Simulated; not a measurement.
# ZnAl15P16, r2SCAN: a self-consistent calculation at fixed positions

Program: an electronic-structure code (development build), plane waves with its own PAW datasets. The cell is a crystal's, with a point defect. It was generated, and needn't be a real material.

## Input

Lengths are in Å, energies in eV and positions fractional. Keys for the starting density, mixing and convergence are left out.

```yaml
crystal:
  lattice:
    - [-5.52851405, 5.52851405, 5.52851405]
    - [5.52851405, -5.52851405, 5.52851405]
    - [5.52851405, 5.52851405, -5.52851405]
  atoms:
    - { symbol: Zn, position: [0.0, 0.0, 0.0] }
    - { symbol: Al, position: [0.0, 0.25, 0.75] }
    - { symbol: Al, position: [0.0, 0.5, 0.5] }
    - { symbol: Al, position: [0.0, 0.75, 0.25] }
    - { symbol: Al, position: [0.25, 0.0, 0.75] }
    - { symbol: Al, position: [0.25, 0.25, 0.5] }
    - { symbol: Al, position: [0.25, 0.5, 0.25] }
    - { symbol: Al, position: [0.25, 0.75, 0.0] }
    - { symbol: Al, position: [0.5, 0.0, 0.5] }
    - { symbol: Al, position: [0.5, 0.25, 0.25] }
    - { symbol: Al, position: [0.5, 0.5, 0.0] }
    - { symbol: Al, position: [0.5, 0.75, 0.75] }
    - { symbol: Al, position: [0.75, 0.0, 0.25] }
    - { symbol: Al, position: [0.75, 0.25, 0.0] }
    - { symbol: Al, position: [0.75, 0.5, 0.75] }
    - { symbol: Al, position: [0.75, 0.75, 0.5] }
    - { symbol: P, position: [0.25, 0.25, 0.25], spin: 0.25 }
    - { symbol: P, position: [0.25, 0.5, 0.0] }
    - { symbol: P, position: [0.25, 0.75, 0.75] }
    - { symbol: P, position: [0.25, 0.0, 0.5] }
    - { symbol: P, position: [0.5, 0.25, 0.0] }
    - { symbol: P, position: [0.5, 0.5, 0.75] }
    - { symbol: P, position: [0.5, 0.75, 0.5] }
    - { symbol: P, position: [0.5, 0.0, 0.25] }
    - { symbol: P, position: [0.75, 0.25, 0.75] }
    - { symbol: P, position: [0.75, 0.5, 0.5] }
    - { symbol: P, position: [0.75, 0.75, 0.25] }
    - { symbol: P, position: [0.75, 0.0, 0.0], spin: 0.25 }
    - { symbol: P, position: [0.0, 0.25, 0.5] }
    - { symbol: P, position: [0.0, 0.5, 0.25] }
    - { symbol: P, position: [0.0, 0.75, 0.0], spin: 0.25 }
    - { symbol: P, position: [0.0, 0.0, 0.75], spin: 0.25 }
kpoints:
  mp_grid: { grid: [3, 3, 3], shift: [0.5, 0.5, 0.5] }
magnetization:
  spin_polarized: true
scf:
  occupations: { method: fermi_dirac, width: 0.0389 }
hamiltonian:
  pseudopotentials: { kind: paw }
  xc: r2scan
basis:
  ecutwfc: 500
```

## Result

- Free energy: -23600.2931 eV per cell, -737.5092 eV per atom (its zero depends on the PAW datasets)
- Energy extrapolated to zero smearing: -23600.2637 eV per cell
- Valence electrons: 137
- k-points at the start of the run: 4
- Spin: collinear, with every site's spin moment under 0.01 μB

Electrons near each atom are the smooth valence density's integral over a sphere (radii in Å: Zn 1.40, Al 1.40, P 1.39). The spheres may overlap, only waves up to 11 Å⁻¹ are summed, and the values aren't ionic charges.

| Atom | Electrons |
|---|---|
| Zn 1 | 11.45 |
| Al 2 | 2.22 |
| Al 3 | 2.22 |
| Al 4 | 2.22 |
| Al 5 | 2.22 |
| Al 6 | 2.22 |
| Al 7 | 2.22 |
| Al 8 | 2.22 |
| Al 9 | 2.22 |
| Al 10 | 2.22 |
| Al 11 | 2.22 |
| Al 12 | 2.22 |
| Al 13 | 2.22 |
| Al 14 | 2.22 |
| Al 15 | 2.22 |
| Al 16 | 2.22 |
| P 17 | 4.68 |
| P 18 | 4.73 |
| P 19 | 4.73 |
| P 20 | 4.73 |
| P 21 | 4.73 |
| P 22 | 4.73 |
| P 23 | 4.73 |
| P 24 | 4.73 |
| P 25 | 4.73 |
| P 26 | 4.73 |
| P 27 | 4.73 |
| P 28 | 4.68 |
| P 29 | 4.73 |
| P 30 | 4.73 |
| P 31 | 4.68 |
| P 32 | 4.68 |

Long-wave Fourier components of the smooth valence density, as its integral over the cell times exp(-iG·r), in electrons:

| h k l | d, Å | Re | Im |
|---|---|---|---|
| 0 0 1 | 7.819 | 8.96 | 0.00 |
| 0 1 0 | 7.819 | 8.96 | 0.00 |
| 0 1 -1 | 7.819 | 8.96 | 0.00 |
| 1 0 0 | 7.819 | 8.96 | 0.00 |
| 1 0 -1 | 7.819 | 8.96 | 0.00 |
| 1 -1 0 | 7.819 | 8.96 | 0.00 |
| 1 1 -1 | 5.529 | 8.79 | 0.00 |
| 1 -1 1 | 5.529 | 8.79 | 0.00 |
| 1 -1 -1 | 5.529 | 8.79 | 0.00 |
| 0 1 1 | 4.514 | 8.64 | 0.02 |
| 0 1 -2 | 4.514 | 8.64 | 0.02 |
| 0 2 -1 | 4.514 | 8.64 | -0.02 |
| 1 0 1 | 4.514 | 8.64 | 0.02 |
| 1 0 -2 | 4.514 | 8.64 | 0.02 |

This state isn't known to be the ground state.
